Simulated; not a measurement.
# BiRb2Br6, a composed functional: a self-consistent calculation at fixed positions

Program: an electronic-structure code (development build), plane waves with its own PAW datasets. The cell is a known structure type with other elements put in, then strained and with its atoms displaced. It was generated, and needn't be a real material.

## Input

Lengths are in Å, energies in eV and positions fractional. Keys for the starting density, mixing and convergence are left out.

```yaml
crystal:
  lattice:
    - [-0.085266, 5.287978, 5.216307]
    - [5.183987, 0.061131, 5.06991]
    - [5.209684, 5.167278, 0.035433]
  atoms:
    - { symbol: Bi, position: [0.017681, 0.998371, 0.005803] }
    - { symbol: Rb, position: [0.238286, 0.266751, 0.257686] }
    - { symbol: Rb, position: [0.749147, 0.73857, 0.744468] }
    - { symbol: Br, position: [0.758013, 0.228597, 0.238325] }
    - { symbol: Br, position: [0.248496, 0.759873, 0.205327] }
    - { symbol: Br, position: [0.223618, 0.777721, 0.759609] }
    - { symbol: Br, position: [0.765225, 0.252467, 0.75532] }
    - { symbol: Br, position: [0.223445, 0.21344, 0.801942] }
    - { symbol: Br, position: [0.767695, 0.762061, 0.235042] }
kpoints:
  mp_grid: { grid: [2, 2, 2], shift: [0, 0, 0] }
magnetization:
  spin_polarized: false
scf:
  occupations: { method: fermi_dirac }
hamiltonian:
  pseudopotentials: { kind: paw }
  xc: { preset: r2scan0, exx: 0.395 }
total_charge: -1
basis:
  ecutwfc: 500
```

## Result

The hybrid ran on the mesh above. Its free energy and density were then corrected to a 3×3×3 mesh, by adding the change that an r2SCAN run showed between the two meshes.

- Free energy: -35713.1703 eV per cell, -3968.1300 eV per atom (its zero depends on the PAW datasets)
- Valence electrons: 76
- k-points at the start of the run: 8
- Spin: not polarised

Electrons near each atom are the smooth valence density's integral over a sphere (radii in Å: Bi 1.40, Rb 1.40, Br 1.40). The spheres may overlap, only waves up to 11 Å⁻¹ are summed, and the values aren't ionic charges.

| Atom | Electrons |
|---|---|
| Bi 1 | 13.78 |
| Rb 2 | 7.46 |
| Rb 3 | 7.46 |
| Br 4 | 6.34 |
| Br 5 | 6.50 |
| Br 6 | 6.33 |
| Br 7 | 6.27 |
| Br 8 | 6.63 |
| Br 9 | 6.32 |

Long-wave Fourier components of the smooth valence density, as its integral over the cell times exp(-iG·r), in electrons:

| h k l | d, Å | Re | Im |
|---|---|---|---|
| 1 0 0 | 6.125 | 16.2 | -1.00 |
| 1 1 1 | 5.993 | 17.8 | -1.25 |
| 0 0 1 | 5.937 | 16.5 | -0.48 |
| 0 1 0 | 5.897 | 14.6 | 0.24 |
| 0 1 1 | 5.238 | 9.44 | 0.62 |
| 1 0 1 | 5.194 | 9.25 | -3.21 |
| 1 1 0 | 5.122 | 9.53 | -2.97 |
| 2 1 1 | 3.713 | 12.0 | -1.02 |
| 1 -1 0 | 3.709 | 12.0 | -1.51 |
| 1 0 -1 | 3.702 | 12.4 | -3.00 |
| 1 1 2 | 3.669 | 12.2 | -4.14 |
| 1 2 1 | 3.624 | 11.9 | -1.84 |
| 0 1 -1 | 3.585 | 12.5 | -0.03 |
| 1 -1 -1 | 3.189 | 5.51 | -0.80 |

This state isn't known to be the ground state.
